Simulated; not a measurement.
# Lu2Cl2O4H4, PBE: a self-consistent calculation at fixed positions

Program: an electronic-structure code (development build), plane waves with its own PAW datasets. The cell matches entry 4315699 of the Crystallography Open Database, at 1.021 times its volume per atom.

## Input

Lengths are in Å, energies in eV and positions fractional. Keys for the starting density, mixing and convergence are left out.

```yaml
crystal:
  lattice:
    - [6.227227, 0.0, 0.0]
    - [0.0, 3.537916, 0.0]
    - [-1.698165, 0.0, 6.375006]
  atoms:
    - { symbol: Lu, position: [0.27931, 0.25, 0.10637] }
    - { symbol: Lu, position: [0.72069, 0.75, 0.89363] }
    - { symbol: Cl, position: [0.2271, 0.75, 0.4222] }
    - { symbol: Cl, position: [0.7729, 0.25, 0.5778] }
    - { symbol: O, position: [0.1052, 0.75, 0.906] }
    - { symbol: O, position: [0.8948, 0.25, 0.094] }
    - { symbol: H, position: [0.131, 0.75, 0.7645] }
    - { symbol: H, position: [0.869, 0.25, 0.2355] }
    - { symbol: O, position: [0.5412, 0.75, 0.1582] }
    - { symbol: O, position: [0.4588, 0.25, 0.8418] }
    - { symbol: H, position: [0.6442, 0.75, 0.2996] }
    - { symbol: H, position: [0.3558, 0.25, 0.7004] }
kpoints:
  mp_grid: { grid: [3, 5, 3], shift: [0.5, 0.0, 0.5] }
magnetization:
  spin_polarized: false
scf:
  occupations: { method: cold, width: 0.2721 }
  lower_state_search: "off"
hamiltonian:
  pseudopotentials: { kind: paw }
  xc: pbe
basis:
  ecutwfc: 420
```

## Result

- Free energy: -33971.6091 eV per cell, -2830.9674 eV per atom (its zero depends on the PAW datasets)
- Energy extrapolated to zero smearing: -33971.6091 eV per cell
- Valence electrons: 92
- k-points at the start of the run: 15
- Spin: not polarised

Electrons near each atom are the smooth valence density's integral over a sphere (radii in Å: Lu 1.40, Cl 1.28, O 0.95, H 0.66). The spheres may overlap, only waves up to 11 Å⁻¹ are summed, and the values aren't ionic charges.

| Atom | Electrons |
|---|---|
| Lu 1 | 22.87 |
| Lu 2 | 22.87 |
| Cl 3 | 6.26 |
| Cl 4 | 6.26 |
| O 5 | 5.88 |
| O 6 | 5.88 |
| H 7 | 1.00 |
| H 8 | 1.00 |
| O 9 | 5.88 |
| O 10 | 5.88 |
| H 11 | 1.00 |
| H 12 | 1.00 |

Long-wave Fourier components of the smooth valence density, as its integral over the cell times exp(-iG·r), in electrons:

| h k l | d, Å | Re | Im |
|---|---|---|---|
| 0 0 1 | 6.375 | 39.8 | 0.00 |
| 1 0 0 | 6.017 | -8.31 | 0.00 |
| 1 0 -1 | 5.077 | 17.0 | 0.00 |
| 1 0 1 | 3.903 | -25.8 | 0.00 |
| 0 0 2 | 3.188 | 10.5 | 0.00 |
| 1 0 -2 | 3.175 | 25.7 | 0.00 |
| 0 1 1 | 3.094 | -15.5 | 0.00 |
| 0 1 -1 | 3.094 | 15.5 | 0.00 |
| 1 1 0 | 3.050 | -23.7 | 0.00 |
| 1 -1 0 | 3.050 | 23.7 | 0.00 |
| 2 0 -1 | 3.040 | -21.0 | 0.00 |
| 2 0 0 | 3.009 | -29.1 | 0.00 |
| 1 1 -1 | 2.903 | -20.2 | 0.00 |
| 1 -1 -1 | 2.903 | 20.2 | 0.00 |

This state isn't known to be the ground state.
